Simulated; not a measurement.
# Ca5SrN2P2, r2SCAN: a self-consistent calculation at fixed positions

Program: an electronic-structure code (development build), plane waves with its own PAW datasets. The cell is a crystal's, with a point defect. It was generated, and needn't be a real material.

## Input

Lengths are in Å, energies in eV and positions fractional. Keys for the starting density, mixing and convergence are left out.

```yaml
crystal:
  lattice:
    - [4.829296, -0.021684, -4.839756]
    - [-0.011414, 4.847346, 0.010269]
    - [4.826728, -0.001145, 4.837188]
  atoms:
    - { symbol: Ca, position: [0.256406, 0.483196, 0.748257] }
    - { symbol: Ca, position: [0.729436, 0.482685, 0.258865] }
    - { symbol: Ca, position: [0.008711, 0.999712, 0.486092] }
    - { symbol: Ca, position: [0.521503, 0.975461, 0.004635] }
    - { symbol: Ca, position: [0.232856, 0.509819, 0.260231] }
    - { symbol: Sr, position: [0.751305, 0.464265, 0.751733] }
    - { symbol: "N", position: [0.996921, 0.514647, 0.506054] }
    - { symbol: "N", position: [0.499852, 0.4972, 0.987398] }
    - { symbol: P, position: [0.002776, 0.947587, 0.991656] }
    - { symbol: P, position: [0.492817, 0.02684, 0.469593] }
kpoints:
  mp_grid: { grid: [3, 4, 3], shift: [0.5, 0.5, 0.5] }
magnetization:
  spin_polarized: false
scf:
  occupations: { method: fermi_dirac }
  lower_state_search: "off"
hamiltonian:
  pseudopotentials: { kind: paw }
  xc: r2scan
basis:
  ecutwfc: 500
```

## Result

- Free energy: -14962.4991 eV per cell, -1496.2499 eV per atom (its zero depends on the PAW datasets)
- Energy extrapolated to zero smearing: -14962.4991 eV per cell
- Valence electrons: 80
- k-points at the start of the run: 18
- Spin: not polarised

Electrons near each atom are the smooth valence density's integral over a sphere (radii in Å: Ca 1.40, Sr 1.40, N 1.02, P 1.39). The spheres may overlap, only waves up to 11 Å⁻¹ are summed, and the values aren't ionic charges.

| Atom | Electrons |
|---|---|
| Ca 1 | 8.51 |
| Ca 2 | 8.49 |
| Ca 3 | 8.49 |
| Ca 4 | 8.51 |
| Ca 5 | 8.50 |
| Sr 6 | 8.21 |
| N 7 | 4.84 |
| N 8 | 4.83 |
| P 9 | 4.27 |
| P 10 | 4.30 |

Long-wave Fourier components of the smooth valence density, as its integral over the cell times exp(-iG·r), in electrons:

| h k l | d, Å | Re | Im |
|---|---|---|---|
| 1 0 0 | 6.837 | -0.38 | 0.16 |
| 0 0 1 | 6.833 | -0.90 | -1.32 |
| 0 1 0 | 4.847 | -16.8 | -0.62 |
| 1 0 -1 | 4.838 | -17.7 | 1.49 |
| 1 0 1 | 4.828 | -16.8 | 1.84 |
| 1 -1 0 | 3.966 | -1.26 | 0.03 |
| 0 1 -1 | 3.954 | -0.95 | 2.95 |
| 0 1 1 | 3.953 | 2.33 | 1.12 |
| 1 1 0 | 3.942 | 2.03 | 2.24 |
| 1 -1 -1 | 3.432 | 1.58 | 1.09 |
| 1 -1 1 | 3.429 | -0.44 | 2.98 |
| 2 0 0 | 3.418 | 1.40 | -4.35 |
| 1 1 -1 | 3.417 | 1.06 | 0.28 |
| 0 0 2 | 3.417 | 1.05 | 3.65 |

This state isn't known to be the ground state.
